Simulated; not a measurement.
# Cu2H2, a composed functional: a self-consistent calculation at fixed positions

Program: an electronic-structure code (development build), plane waves with its own PAW datasets. The cell matches entry 9008866 of the Crystallography Open Database, at 0.979 times its volume per atom.

## Input

Lengths are in Å, energies in eV and positions fractional. Keys for the starting density, mixing and convergence are left out.

```yaml
crystal:
  lattice:
    - [2.87297166, 0.0, 0.0]
    - [-1.43648583, 2.48806496, 0.0]
    - [0.0, 0.0, 4.58205712]
  atoms:
    - { symbol: Cu, position: [0.33333, 0.66667, 0.0], spin: 1.0 }
    - { symbol: Cu, position: [0.66666, 0.33333, 0.5], spin: 1.0 }
    - { symbol: H, position: [0.33333, 0.66667, 0.385], spin: 0.0 }
    - { symbol: H, position: [0.66666, 0.33333, 0.885], spin: 0.0 }
kpoints:
  mp_grid: { grid: [4, 4, 2], shift: [0, 0, 0] }
magnetization:
  spin_polarized: true
scf:
  occupations: { method: fermi_dirac }
hamiltonian:
  pseudopotentials: { kind: paw }
  xc:
    exchange: pbe
    correlation: pbe
    exx: [{ coeff: 0.37, omega: 0.89 }, { coeff: 0.041 }]
basis:
  ecutwfc: 420
```

## Result

The hybrid ran on the mesh above. Its free energy and density were then corrected to a 7×7×4 mesh, by adding the change that a PBE run showed between the two meshes.

- Free energy: -13278.8779 eV per cell, -3319.7195 eV per atom (its zero depends on the PAW datasets)
- Valence electrons: 40
- k-points at the start of the run: 8
- Spin: collinear, with every site's spin moment under 0.01 μB

Electrons near each atom are the smooth valence density's integral over a sphere (radii in Å: Cu 1.40, H 0.66). The spheres may overlap, only waves up to 11 Å⁻¹ are summed, and the values aren't ionic charges.

| Atom | Electrons |
|---|---|
| Cu 1 | 18.64 |
| Cu 2 | 18.64 |
| H 3 | 0.72 |
| H 4 | 0.72 |

Long-wave Fourier components of the smooth valence density, as its integral over the cell times exp(-iG·r), in electrons:

| h k l | d, Å | Re | Im |
|---|---|---|---|
| 1 0 0 | 2.488 | -13.9 | 0.00 |
| 1 -1 0 | 2.488 | -13.9 | 0.00 |
| 0 1 0 | 2.488 | -13.9 | 0.00 |
| 0 0 2 | 2.291 | 25.4 | 1.06 |
| 0 1 1 | 2.187 | 0.57 | 20.6 |
| 0 1 -1 | 2.187 | -0.57 | 20.6 |
| 1 0 1 | 2.187 | -0.57 | -20.6 |
| 1 0 -1 | 2.187 | 0.57 | -20.6 |
| 1 -1 1 | 2.187 | 0.57 | 20.6 |
| 1 -1 -1 | 2.187 | -0.57 | 20.6 |
| 0 1 2 | 1.685 | -9.92 | -0.32 |
| 0 1 -2 | 1.685 | -9.92 | 0.32 |
| 1 0 2 | 1.685 | -9.92 | -0.32 |
| 1 0 -2 | 1.685 | -9.92 | 0.32 |

This state isn't known to be the ground state.
